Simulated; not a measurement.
# La2Os4, HSE06: a self-consistent calculation at fixed positions

Program: an electronic-structure code (development build), plane waves with its own PAW datasets. The cell is strained, with displaced atoms. It was generated, and needn't be a real material.

## Input

Lengths are in Å, energies in eV and positions fractional. Keys for the starting density, mixing and convergence are left out.

```yaml
crystal:
  lattice:
    - [0.056643, 3.891838, 4.003644]
    - [3.924988, 0.031169, 4.029117]
    - [3.888629, 3.880953, 0.067528]
  atoms:
    - { symbol: La, position: [0.025284, 0.975535, 0.99063] }
    - { symbol: La, position: [0.23526, 0.23209, 0.264672] }
    - { symbol: Os, position: [0.599467, 0.639299, 0.609934] }
    - { symbol: Os, position: [0.137789, 0.67595, 0.592952] }
    - { symbol: Os, position: [0.612777, 0.607706, 0.143103] }
    - { symbol: Os, position: [0.626663, 0.121782, 0.594164] }
kpoints:
  mp_grid: { grid: [2, 2, 2], shift: [0, 0, 0] }
magnetization:
  spin_polarized: false
scf:
  occupations: { method: methfessel_paxton, width: 0.0529 }
hamiltonian:
  pseudopotentials: { kind: paw }
  xc: hse06
basis:
  ecutwfc: 420
```

## Result

The hybrid ran on the mesh above. Its free energy and density were then corrected to a 4×4×4 mesh, by adding the change that a PBE run showed between the two meshes.

- Free energy: -58051.5589 eV per cell, -9675.2598 eV per atom (its zero depends on the PAW datasets)
- Valence electrons: 86
- k-points at the start of the run: 8
- Spin: not polarised

Electrons near each atom are the smooth valence density's integral over a sphere (radii in Å: La 1.40, Os 1.40). The spheres may overlap, only waves up to 11 Å⁻¹ are summed, and the values aren't ionic charges.

| Atom | Electrons |
|---|---|
| La 1 | 8.34 |
| La 2 | 8.35 |
| Os 3 | 14.93 |
| Os 4 | 15.01 |
| Os 5 | 14.91 |
| Os 6 | 14.88 |

Long-wave Fourier components of the smooth valence density, as its integral over the cell times exp(-iG·r), in electrons:

| h k l | d, Å | Re | Im |
|---|---|---|---|
| 1 1 1 | 4.574 | -12.0 | -9.32 |
| 0 1 0 | 4.525 | -6.66 | 14.0 |
| 1 0 0 | 4.487 | -12.7 | 6.81 |
| 0 0 1 | 4.471 | -16.2 | 5.51 |
| 1 1 0 | 3.982 | 7.44 | -1.93 |
| 0 1 1 | 3.878 | -3.78 | 0.91 |
| 1 0 1 | 3.871 | 3.96 | -0.13 |
| 1 2 1 | 2.811 | 5.70 | -3.72 |
| 2 1 1 | 2.790 | 7.15 | 2.83 |
| 0 1 -1 | 2.761 | 5.63 | -5.09 |
| 1 1 2 | 2.746 | 6.18 | 1.88 |
| 1 0 -1 | 2.746 | 6.72 | -0.51 |
| 1 -1 0 | 2.732 | 6.26 | -0.99 |
| 2 2 1 | 2.413 | 10.3 | -13.0 |

This state isn't known to be the ground state.
